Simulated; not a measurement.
# NaCoZr2F11, PBE: a self-consistent calculation at fixed positions

Program: an electronic-structure code (development build), plane waves with its own PAW datasets. The cell is strained, with displaced atoms. It was generated, and needn't be a real material.

## Input

Lengths are in Å, energies in eV and positions fractional. Keys for the starting density, mixing and convergence are left out.

```yaml
crystal:
  lattice:
    - [4.499296, 3.34808, 0.010911]
    - [4.483959, -3.327393, -0.00038]
    - [3.38949, -0.003851, -6.894473]
  atoms:
    - { symbol: Na, position: [0.999155, 0.999374, 0.004067] }
    - { symbol: Co, position: [0.004072, 0.997152, 0.493895] }
    - { symbol: Zr, position: [0.506375, 0.505061, 0.768332] }
    - { symbol: Zr, position: [0.492608, 0.49395, 0.2355] }
    - { symbol: F, position: [0.50486, 0.488683, 0.506879] }
    - { symbol: F, position: [0.335152, 0.689716, 0.996771] }
    - { symbol: F, position: [0.662033, 0.324847, 0.001788] }
    - { symbol: F, position: [0.251329, 0.241191, 0.353438] }
    - { symbol: F, position: [0.754636, 0.74732, 0.644265] }
    - { symbol: F, position: [0.252864, 0.277814, 0.887588] }
    - { symbol: F, position: [0.740275, 0.738903, 0.116047] }
    - { symbol: F, position: [0.234973, 0.809297, 0.687434] }
    - { symbol: F, position: [0.195751, 0.767671, 0.317877] }
    - { symbol: F, position: [0.782772, 0.192819, 0.304699] }
    - { symbol: F, position: [0.808905, 0.22192, 0.677522] }
kpoints:
  mp_grid: { grid: [4, 4, 3], shift: [0.0, 0.0, 0.5] }
magnetization:
  spin_polarized: false
scf:
  occupations: { method: cold, width: 0.0602 }
  lower_state_search: "off"
hamiltonian:
  pseudopotentials: { kind: paw }
  xc: pbe
basis:
  ecutwfc: 420
```

## Result

- Free energy: -23888.3662 eV per cell, -1592.5577 eV per atom (its zero depends on the PAW datasets)
- Energy extrapolated to zero smearing: -23888.3626 eV per cell
- Valence electrons: 127
- k-points at the start of the run: 26
- Spin: not polarised

Electrons near each atom are the smooth valence density's integral over a sphere (radii in Å: Na 1.40, Co 1.39, Zr 1.40, F 0.96). The spheres may overlap, only waves up to 11 Å⁻¹ are summed, and the values aren't ionic charges.

| Atom | Electrons |
|---|---|
| Na 1 | 8.53 |
| Co 2 | 16.53 |
| Zr 3 | 10.61 |
| Zr 4 | 10.49 |
| F 5 | 6.79 |
| F 6 | 6.78 |
| F 7 | 6.79 |
| F 8 | 6.75 |
| F 9 | 6.75 |
| F 10 | 6.75 |
| F 11 | 6.74 |
| F 12 | 6.75 |
| F 13 | 6.76 |
| F 14 | 6.74 |
| F 15 | 6.73 |

Long-wave Fourier components of the smooth valence density, as its integral over the cell times exp(-iG·r), in electrons:

| h k l | d, Å | Re | Im |
|---|---|---|---|
| 0 0 1 | 6.898 | -7.34 | -0.83 |
| 1 0 0 | 5.157 | -1.92 | -0.42 |
| 0 1 0 | 5.129 | -1.41 | 0.16 |
| 1 0 1 | 4.826 | -13.2 | -1.05 |
| 0 1 1 | 4.819 | -13.5 | -1.19 |
| 1 1 1 | 4.434 | -5.85 | -0.32 |
| 1 1 0 | 4.033 | 54.2 | -0.53 |
| 1 0 -1 | 3.669 | -9.70 | 1.29 |
| 0 1 -1 | 3.651 | -8.27 | 1.57 |
| 1 1 2 | 3.487 | 5.41 | 0.24 |
| 0 0 2 | 3.449 | 7.21 | -0.18 |
| 1 -1 0 | 3.338 | 34.8 | -0.27 |
| 0 1 2 | 3.331 | 38.1 | 0.22 |
| 1 0 2 | 3.328 | 40.3 | 0.72 |

This state isn't known to be the ground state.
